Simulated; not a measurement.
# NaLi5Ge4, PBE: a self-consistent calculation at fixed positions

Program: an electronic-structure code (development build), plane waves with its own PAW datasets. The cell is a known structure type with other elements put in, then strained and with its atoms displaced. It was generated, and needn't be a real material.

## Input

Lengths are in Å, energies in eV and positions fractional. Keys for the starting density, mixing and convergence are left out.

```yaml
crystal:
  lattice:
    - [4.393163, 0.036144, -0.015367]
    - [-2.165279, 3.754462, 0.014984]
    - [-2.220645, 1.258362, 9.665284]
  atoms:
    - { symbol: Na, position: [0.442827, 0.457624, 0.514037] }
    - { symbol: Li, position: [0.605393, 0.508799, 0.755787] }
    - { symbol: Li, position: [0.962015, 0.134934, 0.829073] }
    - { symbol: Ge, position: [0.767092, 0.274207, 0.295865] }
    - { symbol: Ge, position: [0.672154, 0.284999, 0.029932] }
    - { symbol: Li, position: [0.81847, 0.129457, 0.568759] }
    - { symbol: Ge, position: [0.140952, 0.767293, 0.653788] }
    - { symbol: Li, position: [0.078019, 0.934408, 0.176919] }
    - { symbol: Ge, position: [0.326863, 0.662637, 0.95406] }
    - { symbol: Li, position: [0.167467, 0.918316, 0.422054] }
kpoints:
  mp_grid: { grid: [5, 5, 2], shift: [0.5, 0.0, 0.0] }
magnetization:
  spin_polarized: false
scf:
  occupations: { method: fermi_dirac }
  lower_state_search: "off"
hamiltonian:
  pseudopotentials: { kind: paw }
  xc: pbe
basis:
  ecutwfc: 420
```

## Result

- Free energy: -19690.1338 eV per cell, -1969.0134 eV per atom (its zero depends on the PAW datasets)
- Energy extrapolated to zero smearing: -19690.0872 eV per cell
- Valence electrons: 80
- k-points at the start of the run: 26
- Spin: not polarised

Electrons near each atom are the smooth valence density's integral over a sphere (radii in Å: Na 1.40, Li 1.40, Ge 1.40). The spheres may overlap, only waves up to 11 Å⁻¹ are summed, and the values aren't ionic charges.

| Atom | Electrons |
|---|---|
| Na 1 | 8.54 |
| Li 2 | 2.96 |
| Li 3 | 2.79 |
| Ge 4 | 12.85 |
| Ge 5 | 12.98 |
| Li 6 | 3.01 |
| Ge 7 | 13.08 |
| Li 8 | 2.70 |
| Ge 9 | 12.88 |
| Li 10 | 3.00 |

Long-wave Fourier components of the smooth valence density, as its integral over the cell times exp(-iG·r), in electrons:

| h k l | d, Å | Re | Im |
|---|---|---|---|
| 0 0 1 | 9.655 | 3.56 | 2.85 |
| 0 0 2 | 4.827 | 12.1 | -3.53 |
| 1 0 0 | 3.789 | -4.64 | 0.65 |
| 1 -1 -1 | 3.741 | -9.51 | 0.31 |
| 0 1 0 | 3.739 | -10.9 | -4.18 |
| 1 0 -1 | 3.701 | -24.9 | 2.29 |
| 0 1 1 | 3.654 | -22.7 | -4.70 |
| 1 -1 0 | 3.640 | -21.6 | -6.38 |
| 1 0 1 | 3.375 | 9.96 | 5.83 |
| 1 -1 -2 | 3.354 | 16.3 | 5.53 |
| 0 1 -1 | 3.340 | 17.0 | -0.56 |
| 0 0 3 | 3.218 | 21.4 | 11.4 |
| 1 0 -2 | 3.197 | -13.7 | -3.04 |
| 0 1 2 | 3.167 | -3.77 | -1.97 |

This state isn't known to be the ground state.
